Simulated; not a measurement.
# In2Al2, a composed functional: a self-consistent calculation at fixed positions

Program: an electronic-structure code (development build), plane waves with its own PAW datasets. The cell is a known structure type with other elements put in, at an estimated volume. It was generated, and needn't be a real material.

## Input

Lengths are in Å, energies in eV and positions fractional. Keys for the starting density, mixing and convergence are left out.

```yaml
crystal:
  lattice:
    - [3.717102, 0.0, 0.0]
    - [-1.858551, 3.219107, 0.0]
    - [0.0, 0.0, 5.989659]
  atoms:
    - { symbol: In, position: [0.3333, 0.6667, 0.0] }
    - { symbol: In, position: [0.6666, 0.3333, 0.5] }
    - { symbol: Al, position: [0.3333, 0.6667, 0.375] }
    - { symbol: Al, position: [0.6666, 0.3333, 0.875] }
kpoints:
  mp_grid: { grid: [6, 6, 3], shift: [0.0, 0.0, 0.0] }
magnetization:
  spin_polarized: false
scf:
  occupations: { method: fermi_dirac }
  lower_state_search: "off"
hamiltonian:
  pseudopotentials: { kind: paw }
  xc: { exchange: r2scan, correlation: pbe }
basis:
  ecutwfc: 500
```

## Result

- Free energy: -12294.9850 eV per cell, -3073.7462 eV per atom (its zero depends on the PAW datasets)
- Energy extrapolated to zero smearing: -12294.9640 eV per cell
- Valence electrons: 32
- k-points at the start of the run: 26
- Spin: not polarised

Electrons near each atom are the smooth valence density's integral over a sphere (radii in Å: In 1.40, Al 1.40). The spheres may overlap, only waves up to 11 Å⁻¹ are summed, and the values aren't ionic charges.

| Atom | Electrons |
|---|---|
| In 1 | 12.22 |
| In 2 | 12.22 |
| Al 3 | 3.02 |
| Al 4 | 3.02 |

Long-wave Fourier components of the smooth valence density, as its integral over the cell times exp(-iG·r), in electrons:

| h k l | d, Å | Re | Im |
|---|---|---|---|
| 0 1 0 | 3.219 | -8.70 | 0.00 |
| 1 0 0 | 3.219 | -8.70 | 0.00 |
| 1 -1 0 | 3.219 | -8.70 | 0.00 |
| 0 0 2 | 2.995 | 15.1 | 1.03 |
| 0 1 1 | 2.836 | 0.48 | 11.9 |
| 0 1 -1 | 2.836 | -0.48 | 11.9 |
| 1 0 1 | 2.836 | -0.48 | -11.9 |
| 1 0 -1 | 2.836 | 0.48 | -11.9 |
| 1 -1 1 | 2.836 | 0.48 | 11.9 |
| 1 -1 -1 | 2.836 | -0.48 | 11.9 |
| 0 1 2 | 2.193 | -5.32 | 0.03 |
| 0 1 -2 | 2.193 | -5.32 | -0.03 |
| 1 0 2 | 2.193 | -5.32 | 0.03 |
| 1 0 -2 | 2.193 | -5.32 | -0.04 |

This state isn't known to be the ground state.
